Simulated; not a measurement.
# PbTiF3, r2SCAN: a self-consistent calculation at fixed positions

Program: an electronic-structure code (development build), plane waves with its own PAW datasets. The cell is a known structure type with other elements put in, at an estimated volume. It was generated, and needn't be a real material.

## Input

Lengths are in Å, energies in eV and positions fractional. Keys for the starting density, mixing and convergence are left out.

```yaml
crystal:
  lattice:
    - [4.070565, 0.0, 0.0]
    - [0.0, 4.070565, 0.0]
    - [0.0, 0.0, 4.350357]
  atoms:
    - { symbol: Pb, position: [0.0, 0.0, 0.0] }
    - { symbol: Ti, position: [0.5, 0.5, 0.541] }
    - { symbol: F, position: [0.5, 0.5, 0.1148] }
    - { symbol: F, position: [0.5, 0.0, 0.6208] }
    - { symbol: F, position: [0.0, 0.5, 0.6208] }
kpoints:
  mp_grid: { grid: [5, 5, 4], shift: [0.0, 0.0, 0.5] }
magnetization:
  spin_polarized: false
scf:
  occupations: { method: fermi_dirac }
  lower_state_search: "off"
hamiltonian:
  pseudopotentials: { kind: paw }
  xc: r2scan
basis:
  ecutwfc: 500
```

## Result

- Free energy: -16856.1709 eV per cell, -3371.2342 eV per atom (its zero depends on the PAW datasets)
- Energy extrapolated to zero smearing: -16856.0452 eV per cell
- Valence electrons: 47
- k-points at the start of the run: 12
- Spin: not polarised

Electrons near each atom are the smooth valence density's integral over a sphere (radii in Å: Pb 1.40, Ti 1.40, F 0.96). The spheres may overlap, only waves up to 11 Å⁻¹ are summed, and the values aren't ionic charges.

| Atom | Electrons |
|---|---|
| Pb 1 | 11.90 |
| Ti 2 | 11.32 |
| F 3 | 6.76 |
| F 4 | 6.76 |
| F 5 | 6.76 |

Long-wave Fourier components of the smooth valence density, as its integral over the cell times exp(-iG·r), in electrons:

| h k l | d, Å | Re | Im |
|---|---|---|---|
| 0 0 1 | 4.350 | -3.17 | 6.70 |
| 0 1 0 | 4.071 | -5.25 | 0.00 |
| 1 0 0 | 4.071 | -5.25 | 0.00 |
| 0 1 1 | 2.972 | 10.3 | 1.76 |
| 0 1 -1 | 2.972 | 10.3 | -1.76 |
| 1 0 1 | 2.972 | 10.3 | 1.76 |
| 1 0 -1 | 2.972 | 10.3 | -1.76 |
| 1 1 0 | 2.878 | 8.84 | 0.00 |
| 1 -1 0 | 2.878 | 8.84 | 0.00 |
| 1 1 1 | 2.401 | 10.3 | -8.16 |
| 1 1 -1 | 2.401 | 10.3 | 8.16 |
| 1 -1 1 | 2.401 | 10.3 | -8.16 |
| 1 -1 -1 | 2.401 | 10.3 | 8.16 |
| 0 0 2 | 2.175 | 10.7 | -15.8 |

This state isn't known to be the ground state.
